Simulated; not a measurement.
# HoCo3Rh2, PBEsol: a self-consistent calculation at fixed positions

Program: an electronic-structure code (development build), plane waves with its own PAW datasets. The cell is a known structure type with other elements put in, at an estimated volume. It was generated, and needn't be a real material.

## Input

Lengths are in Å, energies in eV and positions fractional. Keys for the starting density, mixing and convergence are left out.

```yaml
crystal:
  lattice:
    - [5.296578, 0.0, 0.0]
    - [-2.648289, 4.586976, 0.0]
    - [0.0, 0.0, 3.190824]
  atoms:
    - { symbol: Ho, position: [0.0, 0.0, 0.0] }
    - { symbol: Co, position: [0.5, 0.0, 0.5] }
    - { symbol: Co, position: [0.5, 0.5, 0.5] }
    - { symbol: Co, position: [0.0, 0.5, 0.5] }
    - { symbol: Rh, position: [0.3333, 0.6667, 0.0] }
    - { symbol: Rh, position: [0.6666, 0.3333, 0.0] }
kpoints:
  mp_grid: { grid: [4, 4, 6], shift: [0.0, 0.0, 0.5] }
magnetization:
  spin_polarized: false
scf:
  occupations: { method: fermi_dirac }
  lower_state_search: "off"
hamiltonian:
  pseudopotentials: { kind: paw }
  xc: pbesol
basis:
  ecutwfc: 420
```

## Result

- Free energy: -39158.6597 eV per cell, -6526.4433 eV per atom (its zero depends on the PAW datasets)
- Energy extrapolated to zero smearing: -39158.1940 eV per cell
- Valence electrons: 106
- k-points at the start of the run: 21
- Spin: not polarised

Electrons near each atom are the smooth valence density's integral over a sphere (radii in Å: Ho 1.40, Co 1.39, Rh 1.40). The spheres may overlap, only waves up to 11 Å⁻¹ are summed, and the values aren't ionic charges.

| Atom | Electrons |
|---|---|
| Ho 1 | 19.15 |
| Co 2 | 17.84 |
| Co 3 | 17.84 |
| Co 4 | 17.84 |
| Rh 5 | 17.23 |
| Rh 6 | 17.23 |

Long-wave Fourier components of the smooth valence density, as its integral over the cell times exp(-iG·r), in electrons:

| h k l | d, Å | Re | Im |
|---|---|---|---|
| 0 1 0 | 4.587 | -11.6 | 0.00 |
| 1 0 0 | 4.587 | -11.6 | 0.00 |
| 1 -1 0 | 4.587 | -11.6 | 0.00 |
| 0 0 1 | 3.191 | -2.36 | 0.00 |
| 1 1 0 | 2.648 | 19.5 | 0.01 |
| 1 -2 0 | 2.648 | 19.5 | 0.01 |
| 2 -1 0 | 2.648 | 19.5 | 0.01 |
| 0 1 1 | 2.619 | 14.5 | 0.00 |
| 0 1 -1 | 2.619 | 14.5 | 0.00 |
| 1 0 1 | 2.619 | 14.5 | 0.00 |
| 1 0 -1 | 2.619 | 14.5 | 0.00 |
| 1 -1 1 | 2.619 | 14.5 | 0.00 |
| 1 -1 -1 | 2.619 | 14.5 | 0.00 |
| 0 2 0 | 2.293 | 34.8 | 0.00 |

This state isn't known to be the ground state.
